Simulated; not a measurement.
# Hf2Sb4, a composed functional: a self-consistent calculation at fixed positions

Program: an electronic-structure code (development build), plane waves with its own PAW datasets. The cell is a known structure type with other elements put in, then strained and with its atoms displaced. It was generated, and needn't be a real material.

## Input

Lengths are in Å, energies in eV and positions fractional. Keys for the starting density, mixing and convergence are left out.

```yaml
crystal:
  lattice:
    - [-0.077296, 4.220571, 4.085676]
    - [4.228387, -0.1308, 4.139179]
    - [4.218219, 4.263906, -0.120632]
  atoms:
    - { symbol: Hf, position: [0.996839, 0.0045, 0.96457] }
    - { symbol: Hf, position: [0.231576, 0.261757, 0.248427] }
    - { symbol: Sb, position: [0.610922, 0.579639, 0.668303] }
    - { symbol: Sb, position: [0.063889, 0.608745, 0.668681] }
    - { symbol: Sb, position: [0.590732, 0.627, 0.12597] }
    - { symbol: Sb, position: [0.629628, 0.11785, 0.629748] }
kpoints:
  mp_grid: { grid: [4, 4, 4], shift: [0.0, 0.5, 0.5] }
magnetization:
  spin_polarized: false
scf:
  occupations: { method: fermi_dirac }
  lower_state_search: "off"
hamiltonian:
  pseudopotentials: { kind: paw }
  xc:
    exchange: { pbe: { weight: 1.0, kappa: 1.196, mu: 0.2704 } }
    correlation: pbesol
basis:
  ecutwfc: 420
```

## Result

- Free energy: -57812.2404 eV per cell, -9635.3734 eV per atom (its zero depends on the PAW datasets)
- Energy extrapolated to zero smearing: -57812.1437 eV per cell
- Valence electrons: 112
- k-points at the start of the run: 32
- Spin: not polarised

Electrons near each atom are the smooth valence density's integral over a sphere (radii in Å: Hf 1.40, Sb 1.40). The spheres may overlap, only waves up to 11 Å⁻¹ are summed, and the values aren't ionic charges.

| Atom | Electrons |
|---|---|
| Hf 1 | 23.68 |
| Hf 2 | 23.66 |
| Sb 3 | 13.26 |
| Sb 4 | 13.23 |
| Sb 5 | 13.18 |
| Sb 6 | 13.17 |

Long-wave Fourier components of the smooth valence density, as its integral over the cell times exp(-iG·r), in electrons:

| h k l | d, Å | Re | Im |
|---|---|---|---|
| 0 1 0 | 4.976 | 0.91 | -8.66 |
| 0 0 1 | 4.963 | 10.0 | 4.10 |
| 1 0 0 | 4.894 | 7.94 | -3.13 |
| 1 1 1 | 4.777 | 6.06 | 7.39 |
| 1 0 1 | 4.304 | -6.72 | 2.31 |
| 0 1 1 | 4.261 | -2.08 | 5.50 |
| 1 1 0 | 4.170 | 0.95 | -1.34 |
| 1 -1 0 | 3.060 | 34.6 | 2.62 |
| 0 1 -1 | 3.059 | 32.3 | 1.59 |
| 1 0 -1 | 3.005 | 35.6 | -5.97 |
| 1 1 2 | 2.997 | 33.1 | 7.30 |
| 1 2 1 | 2.956 | 34.0 | 3.48 |
| 2 1 1 | 2.935 | 34.2 | 3.34 |
| 1 -1 1 | 2.627 | 33.0 | -19.5 |

This state isn't known to be the ground state.
